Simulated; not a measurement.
# Sn2Co4, PBE: a self-consistent calculation at fixed positions

Program: an electronic-structure code (development build), plane waves with its own PAW datasets. The cell is strained, with displaced atoms. It was generated, and needn't be a real material.

## Input

Lengths are in Å, energies in eV and positions fractional. Keys for the starting density, mixing and convergence are left out.

```yaml
crystal:
  lattice:
    - [4.124054, -0.002148, 0.011586]
    - [-2.063887, 3.588701, -0.00317]
    - [0.014605, 0.003818, 5.207976]
  atoms:
    - { symbol: Sn, position: [0.396039, 0.692842, 0.255212] }
    - { symbol: Sn, position: [0.688172, 0.359092, 0.752106] }
    - { symbol: Co, position: [0.338078, 0.647982, 0.820031] }
    - { symbol: Co, position: [0.616202, 0.270634, 0.228132] }
    - { symbol: Co, position: [0.930431, 0.949005, 0.965597] }
    - { symbol: Co, position: [0.96671, 0.89742, 0.520909] }
kpoints:
  mp_grid: { grid: [5, 5, 4], shift: [0.5, 0.0, 0.5] }
magnetization:
  spin_polarized: false
scf:
  occupations: { method: fermi_dirac }
  lower_state_search: "off"
hamiltonian:
  pseudopotentials: { kind: paw }
  xc: pbe
basis:
  ecutwfc: 420
```

## Result

- Free energy: -32548.7107 eV per cell, -5424.7851 eV per atom (its zero depends on the PAW datasets)
- Energy extrapolated to zero smearing: -32548.5647 eV per cell
- Valence electrons: 96
- k-points at the start of the run: 50
- Spin: not polarised

Electrons near each atom are the smooth valence density's integral over a sphere (radii in Å: Sn 1.40, Co 1.39). The spheres may overlap, only waves up to 11 Å⁻¹ are summed, and the values aren't ionic charges.

| Atom | Electrons |
|---|---|
| Sn 1 | 13.05 |
| Sn 2 | 12.91 |
| Co 3 | 17.46 |
| Co 4 | 17.34 |
| Co 5 | 17.17 |
| Co 6 | 16.98 |

Long-wave Fourier components of the smooth valence density, as its integral over the cell times exp(-iG·r), in electrons:

| h k l | d, Å | Re | Im |
|---|---|---|---|
| 0 0 1 | 5.208 | 8.16 | 3.96 |
| 0 1 0 | 3.588 | 4.76 | 11.5 |
| 1 -1 0 | 3.577 | 6.07 | -2.03 |
| 1 0 0 | 3.574 | -2.62 | 9.13 |
| 0 1 1 | 2.957 | -11.3 | -5.01 |
| 1 0 1 | 2.954 | -0.89 | 10.2 |
| 1 -1 1 | 2.954 | -7.71 | 15.5 |
| 0 1 -1 | 2.952 | 7.87 | 2.26 |
| 1 -1 -1 | 2.943 | 3.68 | 4.39 |
| 1 0 -1 | 2.939 | -9.14 | -11.3 |
| 0 0 2 | 2.604 | -11.1 | 8.36 |
| 1 0 2 | 2.110 | 42.0 | 1.95 |
| 1 -1 2 | 2.109 | 18.6 | -1.05 |
| 0 1 2 | 2.109 | 18.0 | 9.72 |

This state isn't known to be the ground state.
